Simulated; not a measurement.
# Bi2Cd2I2Se4, r2SCAN: a self-consistent calculation at fixed positions

Program: an electronic-structure code (development build), plane waves with its own PAW datasets. The cell is strained, with displaced atoms. It was generated, and needn't be a real material.

## Input

Lengths are in Å, energies in eV and positions fractional. Keys for the starting density, mixing and convergence are left out.

```yaml
crystal:
  lattice:
    - [0.011803, 4.102817, 0.010066]
    - [6.665831, -2.03218, -0.016864]
    - [0.170589, -0.024031, -9.946333]
  atoms:
    - { symbol: Bi, position: [0.33697, 0.599159, 0.322363] }
    - { symbol: Bi, position: [0.686235, 0.413471, 0.694188] }
    - { symbol: Cd, position: [0.002339, 0.997034, 0.495495] }
    - { symbol: Cd, position: [0.963184, 0.993095, 0.011147] }
    - { symbol: I, position: [0.467034, 0.750515, 0.924898] }
    - { symbol: I, position: [0.616872, 0.325708, 0.099603] }
    - { symbol: Se, position: [0.833254, 0.856399, 0.263637] }
    - { symbol: Se, position: [0.037904, 0.14264, 0.738728] }
    - { symbol: Se, position: [0.386664, 0.68585, 0.548174] }
    - { symbol: Se, position: [0.617062, 0.274782, 0.431974] }
kpoints:
  mp_grid: { grid: [5, 3, 2], shift: [0.5, 0.5, 0.0] }
magnetization:
  spin_polarized: false
scf:
  occupations: { method: fermi_dirac }
  lower_state_search: "off"
hamiltonian:
  pseudopotentials: { kind: paw }
  xc: r2scan
basis:
  ecutwfc: 500
```

## Result

- Free energy: -78329.2613 eV per cell, -7832.9261 eV per atom (its zero depends on the PAW datasets)
- Energy extrapolated to zero smearing: -78329.2612 eV per cell
- Valence electrons: 168
- k-points at the start of the run: 16
- Spin: not polarised

Electrons near each atom are the smooth valence density's integral over a sphere (radii in Å: Bi 1.40, Cd 1.40, I 1.40, Se 1.40). The spheres may overlap, only waves up to 11 Å⁻¹ are summed, and the values aren't ionic charges.

| Atom | Electrons |
|---|---|
| Bi 1 | 13.04 |
| Bi 2 | 12.69 |
| Cd 3 | 18.72 |
| Cd 4 | 18.78 |
| I 5 | 15.27 |
| I 6 | 15.13 |
| Se 7 | 15.34 |
| Se 8 | 15.09 |
| Se 9 | 15.31 |
| Se 10 | 15.04 |

Long-wave Fourier components of the smooth valence density, as its integral over the cell times exp(-iG·r), in electrons:

| h k l | d, Å | Re | Im |
|---|---|---|---|
| 0 0 1 | 9.946 | -14.6 | -5.24 |
| 0 1 0 | 6.670 | 18.3 | 2.64 |
| 0 1 1 | 5.589 | 18.8 | 2.72 |
| 0 1 -1 | 5.492 | -2.17 | 1.39 |
| 0 0 2 | 4.973 | 23.6 | 1.23 |
| 0 1 2 | 4.024 | 4.42 | 11.4 |
| 0 1 -2 | 3.951 | 35.0 | 1.61 |
| 1 0 0 | 3.928 | 0.11 | 17.9 |
| 1 -1 0 | 3.915 | 34.5 | 13.6 |
| 1 -1 -1 | 3.656 | 11.6 | 3.04 |
| 1 0 1 | 3.654 | 11.1 | 14.0 |
| 1 0 -1 | 3.652 | -8.54 | 1.87 |
| 1 -1 1 | 3.630 | -4.18 | -1.21 |
| 0 2 0 | 3.335 | -6.45 | 5.51 |

This state isn't known to be the ground state.
